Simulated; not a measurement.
# Zr6Tl6, PBE: a self-consistent calculation at fixed positions

Program: an electronic-structure code (development build), plane waves with its own PAW datasets. The cell is a known structure type with other elements put in, then strained and with its atoms displaced. It was generated, and needn't be a real material.

## Input

Lengths are in Å, energies in eV and positions fractional. Keys for the starting density, mixing and convergence are left out.

```yaml
crystal:
  lattice:
    - [3.73796, 0.003862, 0.003381]
    - [1.86359, -5.209294, 0.000824]
    - [-0.012553, -0.002305, -13.889832]
  atoms:
    - { symbol: Zr, position: [0.093306, 0.85403, 0.882593] }
    - { symbol: Zr, position: [0.935035, 0.139983, 0.381545] }
    - { symbol: Zr, position: [0.897579, 0.134536, 0.107239] }
    - { symbol: Zr, position: [0.050766, 0.848595, 0.613216] }
    - { symbol: Zr, position: [0.417178, 0.202603, 0.748827] }
    - { symbol: Zr, position: [0.600727, 0.807874, 0.248425] }
    - { symbol: Tl, position: [0.687356, 0.649493, 0.756032] }
    - { symbol: Tl, position: [0.313772, 0.375792, 0.255263] }
    - { symbol: Tl, position: [0.646557, 0.716282, 0.450658] }
    - { symbol: Tl, position: [0.325472, 0.281693, 0.954692] }
    - { symbol: Tl, position: [0.363903, 0.293998, 0.541024] }
    - { symbol: Tl, position: [0.615423, 0.702438, 0.046338] }
kpoints:
  mp_grid: { grid: [5, 4, 2], shift: [0.5, 0.0, 0.5] }
magnetization:
  spin_polarized: false
scf:
  occupations: { method: fermi_dirac }
  lower_state_search: "off"
hamiltonian:
  pseudopotentials: { kind: paw }
  xc: pbe
basis:
  ecutwfc: 420
```

## Result

- Free energy: -93764.0734 eV per cell, -7813.6728 eV per atom (its zero depends on the PAW datasets)
- Energy extrapolated to zero smearing: -93763.8016 eV per cell
- Valence electrons: 150
- k-points at the start of the run: 20
- Spin: not polarised

Electrons near each atom are the smooth valence density's integral over a sphere (radii in Å: Zr 1.40, Tl 1.40). The spheres may overlap, only waves up to 11 Å⁻¹ are summed, and the values aren't ionic charges.

| Atom | Electrons |
|---|---|
| Zr 1 | 10.10 |
| Zr 2 | 10.08 |
| Zr 3 | 10.03 |
| Zr 4 | 10.02 |
| Zr 5 | 10.05 |
| Zr 6 | 10.10 |
| Tl 7 | 11.68 |
| Tl 8 | 11.61 |
| Tl 9 | 11.52 |
| Tl 10 | 11.53 |
| Tl 11 | 11.50 |
| Tl 12 | 11.52 |

Long-wave Fourier components of the smooth valence density, as its integral over the cell times exp(-iG·r), in electrons:

| h k l | d, Å | Re | Im |
|---|---|---|---|
| 0 0 1 | 13.890 | 0.40 | -0.43 |
| 0 0 2 | 6.945 | 0.43 | 2.44 |
| 0 1 0 | 5.211 | 5.49 | 1.62 |
| 0 1 1 | 4.880 | -5.14 | 0.37 |
| 0 1 -1 | 4.879 | 6.10 | -0.35 |
| 0 0 3 | 4.630 | 0.65 | -1.49 |
| 0 1 2 | 4.169 | 2.26 | -1.83 |
| 0 1 -2 | 4.168 | 1.39 | -1.57 |
| 1 0 0 | 3.521 | -13.4 | 0.09 |
| 1 1 0 | 3.516 | -12.2 | 1.71 |
| 0 0 4 | 3.473 | 16.4 | -3.75 |
| 0 1 3 | 3.462 | 4.70 | -3.32 |
| 0 1 -3 | 3.461 | -4.10 | -1.41 |
| 1 0 -1 | 3.414 | -8.61 | -2.22 |

This state isn't known to be the ground state.
